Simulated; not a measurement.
# Eu4Ga4, r2SCAN +U: a self-consistent calculation at fixed positions

Program: an electronic-structure code (development build), plane waves with its own PAW datasets. The cell matches entry 8103654 of the Crystallography Open Database, at 1.019 times its volume per atom.

## Input

Lengths are in Å, energies in eV and positions fractional. Keys for the starting density, mixing and convergence are left out.

```yaml
crystal:
  lattice:
    - [5.91439788, 0.0, 0.0]
    - [0.60578809, 6.30291888, 0.0]
    - [1.26128207, 2.35750837, 6.0194544]
  atoms:
    - { symbol: Eu, position: [0.236, 0.1484, 0.0772] }
    - { symbol: Eu, position: [0.764, 0.8516, 0.9228] }
    - { symbol: Eu, position: [0.6738, 0.3014, 0.3494] }
    - { symbol: Eu, position: [0.3262, 0.6986, 0.6506] }
    - { symbol: Ga, position: [0.1354, 0.244, 0.5683] }
    - { symbol: Ga, position: [0.8646, 0.756, 0.4317] }
    - { symbol: Ga, position: [0.2098, 0.6086, 0.1951] }
    - { symbol: Ga, position: [0.7902, 0.3914, 0.8049] }
kpoints:
  mp_grid: { grid: [3, 3, 3], shift: [0.0, 0.0, 0.0] }
magnetization:
  spin_polarized: true
scf:
  occupations: { method: fermi_dirac }
hamiltonian:
  pseudopotentials: { kind: paw }
  xc: r2scan
  hubbard:
    projectors: all-electron-ortho-atomic
    sites: [{ species: Eu, l: f, u: 5.31, j: 0.56 }]
basis:
  ecutwfc: 500
```

## Result

- Free energy: -50285.2103 eV per cell, -6285.6513 eV per atom (its zero depends on the PAW datasets)
- Energy extrapolated to zero smearing: -50285.1330 eV per cell
- Valence electrons: 120
- k-points at the start of the run: 14
- Spin: collinear
- Total spin moment of the cell: about 29.1 μB

Electrons near each atom are the smooth valence density's integral over a sphere (radii in Å: Eu 1.40, Ga 1.40). The spheres may overlap, only waves up to 11 Å⁻¹ are summed, and the values aren't ionic charges. The spin moments are the program's own, from other spheres that don't overlap.

| Atom | Electrons | Spin moment, μB |
|---|---|---|
| Eu 1 | 14.85 | 7.00 |
| Eu 2 | 14.85 | 7.00 |
| Eu 3 | 14.85 | 7.00 |
| Eu 4 | 14.85 | 7.00 |
| Ga 5 | 11.98 | 0.00 |
| Ga 6 | 11.98 | 0.00 |
| Ga 7 | 12.01 | -0.01 |
| Ga 8 | 12.01 | -0.01 |

Long-wave Fourier components of the smooth valence density, as its integral over the cell times exp(-iG·r), in electrons:

| h k l | d, Å | Re | Im |
|---|---|---|---|
| 0 0 1 | 6.019 | -4.79 | 0.00 |
| 0 1 0 | 5.869 | -9.40 | 0.00 |
| 1 0 0 | 5.803 | 10.6 | 0.00 |
| 0 1 1 | 5.271 | 4.44 | 0.00 |
| 1 0 1 | 4.582 | -8.87 | 0.00 |
| 1 1 1 | 4.284 | 6.21 | 0.00 |
| 1 1 0 | 4.182 | -0.51 | 0.00 |
| 1 -1 0 | 4.073 | 3.25 | 0.00 |
| 1 0 -1 | 3.865 | 3.90 | 0.00 |
| 1 -1 -1 | 3.607 | 18.9 | 0.00 |
| 0 1 -1 | 3.597 | 15.3 | 0.00 |
| 0 1 2 | 3.192 | 18.9 | 0.00 |
| 1 -1 1 | 3.180 | -5.99 | 0.00 |
| 0 2 1 | 3.124 | 6.87 | 0.00 |

This state isn't known to be the ground state.
